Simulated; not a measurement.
# Ca6As6, r2SCAN: a self-consistent calculation at fixed positions

Program: an electronic-structure code (development build), plane waves with its own PAW datasets. The cell is a slab in vacuum. It was generated, and needn't be a real material.

## Input

Lengths are in Å, energies in eV and positions fractional. Keys for the starting density, mixing and convergence are left out.

```yaml
crystal:
  lattice:
    - [5.986799, 0.0, 0.0]
    - [-0.353003, -7.817123, 0.0]
    - [0.0, 0.0, 17.59895]
  atoms:
    - { symbol: Ca, position: [0.511312, 0.760312, 0.193349] }
    - { symbol: Ca, position: [0.499507, 0.270359, 0.075926] }
    - { symbol: Ca, position: [0.518388, 0.219129, 0.320313] }
    - { symbol: As, position: [0.309872, 0.580722, 0.332477] }
    - { symbol: As, position: [0.72771, 0.576554, 0.331052] }
    - { symbol: As, position: [0.222464, 0.568342, 0.077497] }
    - { symbol: As, position: [0.794201, 0.582297, 0.072619] }
    - { symbol: As, position: [0.211029, 0.070276, 0.206397] }
    - { symbol: As, position: [0.802772, 0.08363, 0.196292] }
    - { symbol: Ca, position: [0.004047, 0.939125, 0.057193] }
    - { symbol: Ca, position: [0.991999, 0.418583, 0.208768] }
    - { symbol: Ca, position: [0.037983, 0.880631, 0.328244] }
kpoints:
  mp_grid: { grid: [3, 3, 1], shift: [0.0, 0.0, 0.0] }
magnetization:
  spin_polarized: false
scf:
  occupations: { method: fermi_dirac, width: 0.1031 }
  lower_state_search: "off"
hamiltonian:
  pseudopotentials: { kind: paw }
  xc: r2scan
basis:
  ecutwfc: 500
```

## Result

- Free energy: -40126.0011 eV per cell, -3343.8334 eV per atom (its zero depends on the PAW datasets)
- Energy extrapolated to zero smearing: -40125.9146 eV per cell
- Valence electrons: 150
- k-points at the start of the run: 5
- Spin: not polarised

Electrons near each atom are the smooth valence density's integral over a sphere (radii in Å: Ca 1.40, As 1.40). The spheres may overlap, only waves up to 11 Å⁻¹ are summed, and the values aren't ionic charges.

| Atom | Electrons |
|---|---|
| Ca 1 | 8.41 |
| Ca 2 | 8.36 |
| Ca 3 | 8.38 |
| As 4 | 14.01 |
| As 5 | 14.04 |
| As 6 | 14.01 |
| As 7 | 14.01 |
| As 8 | 14.19 |
| As 9 | 14.20 |
| Ca 10 | 8.34 |
| Ca 11 | 8.48 |
| Ca 12 | 8.43 |

Long-wave Fourier components of the smooth valence density, as the integral over the cell of the density times exp(-iG·r), in electrons:

| h k l | d, Å | Re | Im |
|---|---|---|---|
| 0 0 1 | 17.599 | 35.7 | -111 |
| 0 0 2 | 8.800 | -35.0 | -24.4 |
| 0 1 0 | 7.817 | -17.7 | 9.90 |
| 0 1 1 | 7.144 | 2.24 | 5.83 |
| 0 1 -1 | 7.144 | -5.32 | -7.63 |
| 1 0 0 | 5.981 | 6.64 | -0.09 |
| 0 0 3 | 5.866 | 17.7 | -12.0 |
| 0 1 2 | 5.844 | -23.1 | -1.69 |
| 0 1 -2 | 5.844 | -7.02 | 17.5 |
| 1 0 1 | 5.663 | 9.90 | -2.24 |
| 1 0 -1 | 5.663 | 10.5 | 4.00 |
| 1 0 2 | 4.946 | 2.98 | -11.1 |
| 1 0 -2 | 4.946 | 0.79 | 12.3 |
| 1 -1 0 | 4.857 | 10.0 | -9.70 |

This state isn't known to be the ground state.
